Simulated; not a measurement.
# Li2Br8Zr2, r2SCAN: a self-consistent calculation at fixed positions

Program: an electronic-structure code (development build), plane waves with its own PAW datasets. The cell is a known structure type with other elements put in, then strained and with its atoms displaced. It was generated, and needn't be a real material.

## Input

Lengths are in Å, energies in eV and positions fractional. Keys for the starting density, mixing and convergence are left out.

```yaml
crystal:
  lattice:
    - [-0.030693, 6.532582, 0.055154]
    - [6.547018, -0.030693, 0.085631]
    - [3.170961, 3.19478, -6.587883]
  atoms:
    - { symbol: Li, position: [0.372132, 0.117233, 0.750111] }
    - { symbol: Li, position: [0.629381, 0.882693, 0.249292] }
    - { symbol: Br, position: [0.877371, 0.680165, 0.085768] }
    - { symbol: Br, position: [0.166496, 0.035984, 0.595366] }
    - { symbol: Br, position: [0.542134, 0.243659, 0.092635] }
    - { symbol: Br, position: [0.737867, 0.36559, 0.592984] }
    - { symbol: Br, position: [0.118296, 0.325266, 0.902545] }
    - { symbol: Br, position: [0.831564, 0.96612, 0.399027] }
    - { symbol: Br, position: [0.465148, 0.759175, 0.918728] }
    - { symbol: Br, position: [0.261513, 0.62939, 0.408486] }
    - { symbol: Zr, position: [0.868505, 0.614211, 0.756035] }
    - { symbol: Zr, position: [0.124024, 0.369438, 0.239441] }
kpoints:
  mp_grid: { grid: [3, 3, 3], shift: [0.0, 0.5, 0.5] }
magnetization:
  spin_polarized: false
scf:
  occupations: { method: fermi_dirac }
  lower_state_search: "off"
hamiltonian:
  pseudopotentials: { kind: paw }
  xc: r2scan
basis:
  ecutwfc: 500
```

## Result

- Free energy: -31159.9197 eV per cell, -2596.6600 eV per atom (its zero depends on the PAW datasets)
- Energy extrapolated to zero smearing: -31159.7854 eV per cell
- Valence electrons: 86
- k-points at the start of the run: 14
- Spin: not polarised

Electrons near each atom are the smooth valence density's integral over a sphere (radii in Å: Li 1.40, Br 1.40, Zr 1.40). The spheres may overlap, only waves up to 11 Å⁻¹ are summed, and the values aren't ionic charges.

| Atom | Electrons |
|---|---|
| Li 1 | 3.01 |
| Li 2 | 3.06 |
| Br 3 | 6.19 |
| Br 4 | 6.18 |
| Br 5 | 6.20 |
| Br 6 | 6.19 |
| Br 7 | 6.21 |
| Br 8 | 6.20 |
| Br 9 | 6.19 |
| Br 10 | 6.17 |
| Zr 11 | 9.80 |
| Zr 12 | 9.77 |

Long-wave Fourier components of the smooth valence density, as its integral over the cell times exp(-iG·r), in electrons:

| h k l | d, Å | Re | Im |
|---|---|---|---|
| 0 0 1 | 6.656 | 1.48 | -0.11 |
| 0 1 0 | 5.936 | -11.0 | -0.79 |
| 1 0 0 | 5.904 | 11.8 | 0.71 |
| 1 0 1 | 5.825 | -10.5 | 0.57 |
| 0 1 1 | 5.813 | -11.1 | -0.58 |
| 1 -1 0 | 4.646 | -0.13 | 0.30 |
| 1 1 1 | 4.601 | 0.72 | -0.64 |
| 1 1 0 | 3.840 | -15.9 | -1.00 |
| 1 -1 1 | 3.821 | 17.4 | -0.26 |
| 1 -1 -1 | 3.798 | -16.8 | 0.68 |
| 1 1 2 | 3.732 | 16.9 | 0.45 |
| 0 1 -1 | 3.719 | -1.67 | 1.06 |
| 1 0 -1 | 3.700 | -0.14 | 0.13 |
| 1 0 2 | 3.642 | -0.97 | -0.06 |

This state isn't known to be the ground state.
